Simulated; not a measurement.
# Sr2F2Bi2S4, PBE: a self-consistent calculation at fixed positions

Program: an electronic-structure code (development build), plane waves with its own PAW datasets. The cell is strained, with displaced atoms. It was generated, and needn't be a real material.

## Input

Lengths are in Å, energies in eV and positions fractional. Keys for the starting density, mixing and convergence are left out.

```yaml
crystal:
  lattice:
    - [4.205818, -0.002903, -0.015725]
    - [-0.002903, 4.191386, -0.021232]
    - [-0.053255, -0.071905, 14.034876]
  atoms:
    - { symbol: Sr, position: [0.260439, 0.216894, 0.104225] }
    - { symbol: Sr, position: [0.743603, 0.740486, 0.89987] }
    - { symbol: F, position: [0.760568, 0.223973, 0.99971] }
    - { symbol: F, position: [0.249771, 0.710402, 0.993111] }
    - { symbol: Bi, position: [0.232114, 0.218591, 0.624523] }
    - { symbol: Bi, position: [0.745318, 0.73735, 0.376685] }
    - { symbol: S, position: [0.24943, 0.217195, 0.368089] }
    - { symbol: S, position: [0.766143, 0.746755, 0.616847] }
    - { symbol: S, position: [0.260115, 0.268722, 0.803695] }
    - { symbol: S, position: [0.769357, 0.728663, 0.182157] }
kpoints:
  mp_grid: { grid: [4, 4, 2], shift: [0.5, 0.0, 0.0] }
magnetization:
  spin_polarized: false
scf:
  occupations: { method: fermi_dirac }
  lower_state_search: "off"
hamiltonian:
  pseudopotentials: { kind: paw }
  xc: pbe
basis:
  ecutwfc: 420
```

## Result

- Free energy: -37118.4211 eV per cell, -3711.8421 eV per atom (its zero depends on the PAW datasets)
- Energy extrapolated to zero smearing: -37118.4194 eV per cell
- Valence electrons: 88
- k-points at the start of the run: 16
- Spin: not polarised

Electrons near each atom are the smooth valence density's integral over a sphere (radii in Å: Sr 1.40, F 0.96, Bi 1.40, S 1.32). The spheres may overlap, only waves up to 11 Å⁻¹ are summed, and the values aren't ionic charges.

| Atom | Electrons |
|---|---|
| Sr 1 | 7.98 |
| Sr 2 | 8.00 |
| F 3 | 6.71 |
| F 4 | 6.71 |
| Bi 5 | 12.62 |
| Bi 6 | 12.54 |
| S 7 | 5.15 |
| S 8 | 5.17 |
| S 9 | 5.28 |
| S 10 | 5.24 |

Long-wave Fourier components of the smooth valence density, as the integral over the cell of the density times exp(-iG·r), in electrons:

| h k l | d, Å | Re | Im |
|---|---|---|---|
| 0 0 1 | 14.034 | 4.74 | -0.01 |
| 0 0 2 | 7.017 | 11.0 | -0.22 |
| 0 0 3 | 4.678 | 21.1 | 0.68 |
| 1 0 0 | 4.206 | 1.28 | 0.01 |
| 0 1 0 | 4.191 | 1.33 | 0.26 |
| 1 0 -1 | 4.037 | -9.64 | -0.59 |
| 0 1 -1 | 4.027 | -9.72 | -0.35 |
| 1 0 1 | 4.020 | 7.87 | 0.78 |
| 0 1 1 | 4.005 | 6.73 | 0.22 |
| 1 0 -2 | 3.619 | 17.3 | 3.48 |
| 0 1 -2 | 3.615 | 18.2 | 4.63 |
| 1 0 2 | 3.595 | -16.9 | -0.46 |
| 0 1 2 | 3.582 | -17.6 | -1.87 |
| 0 0 4 | 3.509 | -21.4 | 0.66 |

This state isn't known to be the ground state.
